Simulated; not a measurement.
# CGa3In, PBE: a self-consistent calculation at fixed positions

Program: an electronic-structure code (development build), plane waves with its own PAW datasets. The cell is a known structure type with other elements put in, then strained and with its atoms displaced. It was generated, and needn't be a real material.

## Input

Lengths are in Å, energies in eV and positions fractional. Keys for the starting density, mixing and convergence are left out.

```yaml
crystal:
  lattice:
    - [4.532881, 0.001406, 0.000509]
    - [0.001406, 4.530952, 0.000314]
    - [0.000509, 0.000314, 4.533767]
  atoms:
    - { symbol: C, position: [0.481358, 0.480889, 0.492116] }
    - { symbol: Ga, position: [0.513856, 0.495063, 0.026061] }
    - { symbol: Ga, position: [0.010658, 0.44959, 0.505512] }
    - { symbol: Ga, position: [0.503069, 0.990201, 0.452587] }
    - { symbol: In, position: [0.99736, 0.024385, 0.998016] }
kpoints:
  mp_grid: { grid: [4, 4, 4], shift: [0.0, 0.0, 0.0] }
magnetization:
  spin_polarized: false
scf:
  occupations: { method: fermi_dirac, width: 0.0385 }
  lower_state_search: "off"
hamiltonian:
  pseudopotentials: { kind: paw }
  xc: pbe
basis:
  ecutwfc: 420
```

## Result

- Free energy: -17193.9812 eV per cell, -3438.7962 eV per atom (its zero depends on the PAW datasets)
- Energy extrapolated to zero smearing: -17193.9761 eV per cell
- Valence electrons: 56
- k-points at the start of the run: 36
- Spin: not polarised

Electrons near each atom are the smooth valence density's integral over a sphere (radii in Å: C 1.06, Ga 1.40, In 1.40). The spheres may overlap, only waves up to 11 Å⁻¹ are summed, and the values aren't ionic charges.

| Atom | Electrons |
|---|---|
| C 1 | 3.59 |
| Ga 2 | 11.92 |
| Ga 3 | 11.93 |
| Ga 4 | 11.88 |
| In 5 | 11.39 |

Long-wave Fourier components of the smooth valence density, as its integral over the cell times exp(-iG·r), in electrons:

| h k l | d, Å | Re | Im |
|---|---|---|---|
| 0 0 1 | 4.534 | -3.72 | -4.59 |
| 1 0 0 | 4.533 | -4.03 | 0.23 |
| 0 1 0 | 4.531 | -3.63 | -4.94 |
| 1 0 1 | 3.206 | 1.06 | 6.51 |
| 1 1 0 | 3.205 | 1.27 | -3.76 |
| 1 0 -1 | 3.205 | 0.69 | -3.14 |
| 0 1 1 | 3.205 | 1.33 | -0.16 |
| 0 1 -1 | 3.205 | 0.87 | 2.51 |
| 1 -1 0 | 3.204 | 1.65 | 4.52 |
| 1 1 1 | 2.618 | 28.8 | 1.35 |
| 1 1 -1 | 2.617 | 28.9 | -0.25 |
| 1 -1 1 | 2.616 | 28.3 | -2.84 |
| 1 -1 -1 | 2.616 | 28.4 | -4.46 |
| 0 0 2 | 2.267 | 28.2 | 1.61 |

This state isn't known to be the ground state.
